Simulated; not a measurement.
# AuPtCs2Br6, PBEsol: a self-consistent calculation at fixed positions

Program: an electronic-structure code (development build), plane waves with its own PAW datasets. The cell is a known structure type with other elements put in, at an estimated volume. It was generated, and needn't be a real material.

## Input

Lengths are in Å, energies in eV and positions fractional. Keys for the starting density, mixing and convergence are left out.

```yaml
crystal:
  lattice:
    - [0.0, 5.526105, 5.526105]
    - [5.526105, 0.0, 5.526105]
    - [5.526105, 5.526105, 0.0]
  atoms:
    - { symbol: Au, position: [0.0, 0.0, 0.0] }
    - { symbol: Pt, position: [0.5, 0.5, 0.5] }
    - { symbol: Cs, position: [0.25, 0.25, 0.25] }
    - { symbol: Cs, position: [0.75, 0.75, 0.75] }
    - { symbol: Br, position: [0.25055, 0.74945, 0.25055] }
    - { symbol: Br, position: [0.25055, 0.74945, 0.74945] }
    - { symbol: Br, position: [0.74945, 0.25055, 0.74945] }
    - { symbol: Br, position: [0.74945, 0.25055, 0.25055] }
    - { symbol: Br, position: [0.25055, 0.25055, 0.74945] }
    - { symbol: Br, position: [0.74945, 0.74945, 0.25055] }
kpoints:
  mp_grid: { grid: [3, 3, 3], shift: [0.0, 0.0, 0.0] }
magnetization:
  spin_polarized: false
scf:
  occupations: { method: fermi_dirac, width: 0.0926 }
  lower_state_search: "off"
hamiltonian:
  pseudopotentials: { kind: paw }
  xc: pbesol
basis:
  ecutwfc: 420
```

## Result

- Free energy: -52989.2466 eV per cell, -5298.9247 eV per atom (its zero depends on the PAW datasets)
- Energy extrapolated to zero smearing: -52989.2152 eV per cell
- Valence electrons: 97
- k-points at the start of the run: 4
- Spin: not polarised

Electrons near each atom are the smooth valence density's integral over a sphere (radii in Å: Au 1.40, Pt 1.40, Cs 1.40, Br 1.40). The spheres may overlap, only waves up to 11 Å⁻¹ are summed, and the values aren't ionic charges.

| Atom | Electrons |
|---|---|
| Au 1 | 17.63 |
| Pt 2 | 16.58 |
| Cs 3 | 6.67 |
| Cs 4 | 6.67 |
| Br 5 | 5.99 |
| Br 6 | 5.99 |
| Br 7 | 5.99 |
| Br 8 | 5.99 |
| Br 9 | 5.99 |
| Br 10 | 5.99 |

Long-wave Fourier components of the smooth valence density, as its integral over the cell times exp(-iG·r), in electrons:

| h k l | d, Å | Re | Im |
|---|---|---|---|
| 0 0 1 | 6.381 | 0.84 | 0.00 |
| 0 1 0 | 6.381 | 0.84 | 0.00 |
| 1 0 0 | 6.381 | 0.84 | 0.00 |
| 1 1 1 | 6.381 | 0.84 | 0.00 |
| 0 1 1 | 5.526 | 29.8 | 0.00 |
| 1 0 1 | 5.526 | 29.8 | 0.00 |
| 1 1 0 | 5.526 | 29.8 | 0.00 |
| 0 1 -1 | 3.908 | 27.7 | 0.00 |
| 1 0 -1 | 3.908 | 27.7 | 0.00 |
| 1 1 2 | 3.908 | 27.7 | 0.00 |
| 1 -1 0 | 3.908 | 27.7 | 0.00 |
| 1 2 1 | 3.908 | 27.7 | 0.00 |
| 2 1 1 | 3.908 | 27.7 | 0.00 |
| 0 1 2 | 3.332 | 0.93 | 0.00 |

This state isn't known to be the ground state.
